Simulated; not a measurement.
# Ga2La, PBE: a self-consistent calculation at fixed positions

Program: an electronic-structure code (development build), plane waves with its own PAW datasets. The cell matches entry 1523791 of the Crystallography Open Database, at 1.030 times its volume per atom.

## Input

Lengths are in Å, energies in eV and positions fractional. Keys for the starting density, mixing and convergence are left out.

```yaml
crystal:
  lattice:
    - [4.362841, 0.0, 0.0]
    - [-2.181421, 3.778332, 0.0]
    - [0.0, 0.0, 4.459793]
  atoms:
    - { symbol: Ga, position: [0.3333, 0.6667, 0.5] }
    - { symbol: Ga, position: [0.6666, 0.3333, 0.5] }
    - { symbol: La, position: [0.0, 0.0, 0.0] }
kpoints:
  mp_grid: { grid: [5, 5, 4], shift: [0.0, 0.0, 0.5] }
magnetization:
  spin_polarized: false
scf:
  occupations: { method: fermi_dirac }
  lower_state_search: "off"
hamiltonian:
  pseudopotentials: { kind: paw }
  xc: pbe
basis:
  ecutwfc: 420
```

## Result

- Free energy: -13818.2658 eV per cell, -4606.0886 eV per atom (its zero depends on the PAW datasets)
- Energy extrapolated to zero smearing: -13818.2415 eV per cell
- Valence electrons: 37
- k-points at the start of the run: 18
- Spin: not polarised

Electrons near each atom are the smooth valence density's integral over a sphere (radii in Å: Ga 1.40, La 1.40). The spheres may overlap, only waves up to 11 Å⁻¹ are summed, and the values aren't ionic charges.

| Atom | Electrons |
|---|---|
| Ga 1 | 12.15 |
| Ga 2 | 12.15 |
| La 3 | 8.19 |

Long-wave Fourier components of the smooth valence density, as its integral over the cell times exp(-iG·r), in electrons:

| h k l | d, Å | Re | Im |
|---|---|---|---|
| 0 0 1 | 4.460 | -15.0 | 0.00 |
| 0 1 0 | 3.778 | -4.70 | 0.00 |
| 1 0 0 | 3.778 | -4.70 | 0.00 |
| 1 -1 0 | 3.778 | -4.70 | 0.00 |
| 0 1 1 | 2.883 | 12.5 | 0.00 |
| 0 1 -1 | 2.883 | 12.5 | 0.00 |
| 1 0 1 | 2.883 | 12.6 | 0.00 |
| 1 0 -1 | 2.883 | 12.6 | 0.00 |
| 1 -1 1 | 2.883 | 12.6 | 0.00 |
| 1 -1 -1 | 2.883 | 12.6 | 0.00 |
| 0 0 2 | 2.230 | 17.0 | 0.00 |
| 1 1 0 | 2.181 | 16.6 | 0.00 |
| 1 -2 0 | 2.181 | 16.6 | 0.00 |
| 2 -1 0 | 2.181 | 16.6 | 0.01 |

This state isn't known to be the ground state.
